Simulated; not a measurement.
# Hg4Se4, a composed functional: a self-consistent calculation at fixed positions

Program: an electronic-structure code (development build), plane waves with its own PAW datasets. The cell is a known structure type with other elements put in, at an estimated volume, with no exact symmetry. It was generated, and needn't be a real material.

## Input

Lengths are in Å, energies in eV and positions fractional. Keys for the starting density, mixing and convergence are left out.

```yaml
crystal:
  lattice:
    - [-3.0741878, 5.90698774, 3.03614357]
    - [2.72307666, -3.18239417, 6.17897562]
    - [2.96408702, 3.00343569, -0.20998442]
  atoms:
    - { symbol: Hg, position: [0.026844, 0.981067, 0.986733] }
    - { symbol: Hg, position: [0.001454, 0.498211, 0.518835] }
    - { symbol: Hg, position: [0.503418, 0.742475, 0.749611] }
    - { symbol: Hg, position: [0.477822, 0.25325, 0.234657] }
    - { symbol: Se, position: [0.11233, 0.173775, 0.447464] }
    - { symbol: Se, position: [0.115615, 0.688685, 0.975442] }
    - { symbol: Se, position: [0.606374, 0.944415, 0.246478] }
    - { symbol: Se, position: [0.627449, 0.454399, 0.663797] }
kpoints:
  mp_grid: { grid: [3, 3, 5], shift: [0.0, 0.5, 0.0] }
magnetization:
  spin_polarized: false
scf:
  occupations: { method: methfessel_paxton, width: 0.0112 }
  lower_state_search: "off"
hamiltonian:
  pseudopotentials: { kind: paw }
  xc: { exchange: r2scan, correlation: pbesol }
total_charge: 2
basis:
  ecutwfc: 500
```

## Result

- Free energy: -77321.8093 eV per cell, -9665.2262 eV per atom (its zero depends on the PAW datasets)
- Energy extrapolated to zero smearing: -77321.8093 eV per cell
- Valence electrons: 142
- k-points at the start of the run: 23
- Spin: not polarised

Electrons near each atom are the smooth valence density's integral over a sphere (radii in Å: Hg 1.40, Se 1.40). The spheres may overlap, only waves up to 11 Å⁻¹ are summed, and the values aren't ionic charges.

| Atom | Electrons |
|---|---|
| Hg 1 | 18.59 |
| Hg 2 | 18.52 |
| Hg 3 | 18.56 |
| Hg 4 | 18.47 |
| Se 5 | 15.00 |
| Se 6 | 15.07 |
| Se 7 | 14.84 |
| Se 8 | 14.99 |

Long-wave Fourier components of the smooth valence density, as its integral over the cell times exp(-iG·r), in electrons:

| h k l | d, Å | Re | Im |
|---|---|---|---|
| 0 1 0 | 7.366 | -0.39 | 3.41 |
| 1 0 0 | 7.004 | 0.31 | -4.93 |
| 1 -1 0 | 5.461 | 2.74 | -5.70 |
| 1 1 0 | 4.762 | -1.12 | -3.78 |
| 0 0 1 | 4.076 | -4.28 | -0.88 |
| 1 0 1 | 3.980 | -0.49 | -4.07 |
| 1 -1 1 | 3.704 | -2.55 | -5.60 |
| 0 2 0 | 3.683 | 3.44 | -1.07 |
| 0 1 -1 | 3.646 | 51.5 | 48.2 |
| 2 0 0 | 3.502 | 60.0 | -48.4 |
| 0 1 1 | 3.492 | -1.96 | -1.15 |
| 1 -2 0 | 3.460 | 49.4 | 41.5 |
| 2 -1 0 | 3.344 | -4.53 | -7.19 |
| 1 1 1 | 3.329 | 57.5 | 47.5 |

This state isn't known to be the ground state.
